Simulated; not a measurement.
# CsH, PBE: a self-consistent calculation at fixed positions

Program: an electronic-structure code (development build), plane waves with its own PAW datasets. The cell is a known structure type with other elements put in, at an estimated volume. It was generated, and needn't be a real material.

## Input

Lengths are in Å, energies in eV and positions fractional. Keys for the starting density, mixing and convergence are left out.

```yaml
crystal:
  lattice:
    - [0.0, 3.048986, 3.048986]
    - [3.048986, 0.0, 3.048986]
    - [3.048986, 3.048986, 0.0]
  atoms:
    - { symbol: Cs, position: [0.0, 0.0, 0.0] }
    - { symbol: H, position: [0.5, 0.5, 0.5] }
kpoints:
  mp_grid: { grid: [5, 5, 5], shift: [0.0, 0.0, 0.0] }
magnetization:
  spin_polarized: false
scf:
  occupations: { method: fermi_dirac }
  lower_state_search: "off"
hamiltonian:
  pseudopotentials: { kind: paw }
  xc: pbe
basis:
  ecutwfc: 420
```

## Result

- Free energy: -5686.9040 eV per cell, -2843.4520 eV per atom (its zero depends on the PAW datasets)
- Energy extrapolated to zero smearing: -5686.9040 eV per cell
- Valence electrons: 10
- k-points at the start of the run: 10
- Spin: not polarised

Electrons near each atom are the smooth valence density's integral over a sphere (radii in Å: Cs 1.40, H 0.66). The spheres may overlap, only waves up to 11 Å⁻¹ are summed, and the values aren't ionic charges.

| Atom | Electrons |
|---|---|
| Cs 1 | 6.70 |
| H 2 | 0.61 |

Long-wave Fourier components of the smooth valence density, as its integral over the cell times exp(-iG·r), in electrons:

| h k l | d, Å | Re | Im |
|---|---|---|---|
| 0 0 1 | 3.521 | 2.98 | 0.00 |
| 0 1 0 | 3.521 | 2.98 | 0.00 |
| 1 0 0 | 3.521 | 2.98 | 0.00 |
| 1 1 1 | 3.521 | 2.98 | 0.00 |
| 0 1 1 | 3.049 | 4.01 | 0.00 |
| 1 0 1 | 3.049 | 4.01 | 0.00 |
| 1 1 0 | 3.049 | 4.01 | 0.00 |
| 1 2 1 | 2.156 | 1.50 | 0.00 |
| 2 1 1 | 2.156 | 1.50 | 0.00 |
| 0 1 -1 | 2.156 | 1.50 | 0.00 |
| 1 0 -1 | 2.156 | 1.50 | 0.00 |
| 1 1 2 | 2.156 | 1.50 | 0.00 |
| 1 -1 0 | 2.156 | 1.50 | 0.00 |
| 0 1 2 | 1.839 | -0.12 | 0.00 |

This state isn't known to be the ground state.
